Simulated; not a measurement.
# Y4F4O4, r2SCAN: a self-consistent calculation at fixed positions

Program: an electronic-structure code (development build), plane waves with its own PAW datasets. The cell is disordered. It was generated, and needn't be a real material.

## Input

Lengths are in Å, energies in eV and positions fractional. Keys for the starting density, mixing and convergence are left out.

```yaml
crystal:
  lattice:
    - [4.676724, -1.115769, 0.233068]
    - [-0.172768, 5.643007, -1.537586]
    - [-0.539345, 0.409134, 6.009403]
  atoms:
    - { symbol: "Y", position: [0.310837, 0.586625, 0.017296] }
    - { symbol: "Y", position: [0.694337, 0.277394, 0.768104] }
    - { symbol: "Y", position: [0.084345, 0.978369, 0.532689] }
    - { symbol: "Y", position: [0.776025, 0.43447, 0.305385] }
    - { symbol: F, position: [0.797342, 0.802003, 0.144376] }
    - { symbol: F, position: [0.156148, 0.634667, 0.652555] }
    - { symbol: F, position: [0.415194, 0.009505, 0.144269] }
    - { symbol: F, position: [0.996477, 0.209, 0.045154] }
    - { symbol: O, position: [0.631182, 0.739407, 0.723272] }
    - { symbol: O, position: [0.284072, 0.142798, 0.967893] }
    - { symbol: O, position: [0.897671, 0.71328, 0.897393] }
    - { symbol: O, position: [0.084254, 0.012143, 0.147682] }
kpoints:
  mp_grid: { grid: [4, 3, 3], shift: [0.0, 0.5, 0.0] }
magnetization:
  spin_polarized: false
scf:
  occupations: { method: fermi_dirac }
  lower_state_search: "off"
hamiltonian:
  pseudopotentials: { kind: paw }
  xc: r2scan
basis:
  ecutwfc: 500
```

## Result

- Free energy: -20930.3957 eV per cell, -1744.1996 eV per atom (its zero depends on the PAW datasets)
- Energy extrapolated to zero smearing: -20930.2702 eV per cell
- Valence electrons: 96
- k-points at the start of the run: 19
- Spin: not polarised

Electrons near each atom are the smooth valence density's integral over a sphere (radii in Å: Y 1.40, F 0.96, O 0.95). The spheres may overlap, only waves up to 11 Å⁻¹ are summed, and the values aren't ionic charges.

| Atom | Electrons |
|---|---|
| Y 1 | 8.94 |
| Y 2 | 9.10 |
| Y 3 | 8.90 |
| Y 4 | 8.95 |
| F 5 | 6.87 |
| F 6 | 6.74 |
| F 7 | 6.85 |
| F 8 | 6.97 |
| O 9 | 5.48 |
| O 10 | 5.75 |
| O 11 | 5.63 |
| O 12 | 5.75 |

Long-wave Fourier components of the smooth valence density, as the integral over the cell of the density times exp(-iG·r), in electrons:

| h k l | d, Å | Re | Im |
|---|---|---|---|
| 0 0 1 | 5.896 | 20.9 | 0.16 |
| 0 1 0 | 5.509 | 5.07 | 4.24 |
| 1 0 0 | 4.613 | 12.5 | 0.69 |
| 0 1 -1 | 4.544 | 6.94 | 4.51 |
| 1 -1 0 | 4.159 | 4.35 | -10.9 |
| 1 0 -1 | 3.847 | -1.69 | -1.48 |
| 0 1 1 | 3.652 | -0.50 | -10.8 |
| 1 -1 1 | 3.503 | 3.32 | 0.39 |
| 1 0 1 | 3.451 | -1.32 | -6.12 |
| 1 -1 -1 | 3.303 | 9.30 | 9.30 |
| 1 1 0 | 3.130 | 2.84 | -7.14 |
| 1 1 -1 | 3.024 | 0.79 | -5.20 |
| 0 0 2 | 2.948 | 0.91 | -16.5 |
| 0 1 -2 | 2.870 | -0.82 | 8.56 |

This state isn't known to be the ground state.
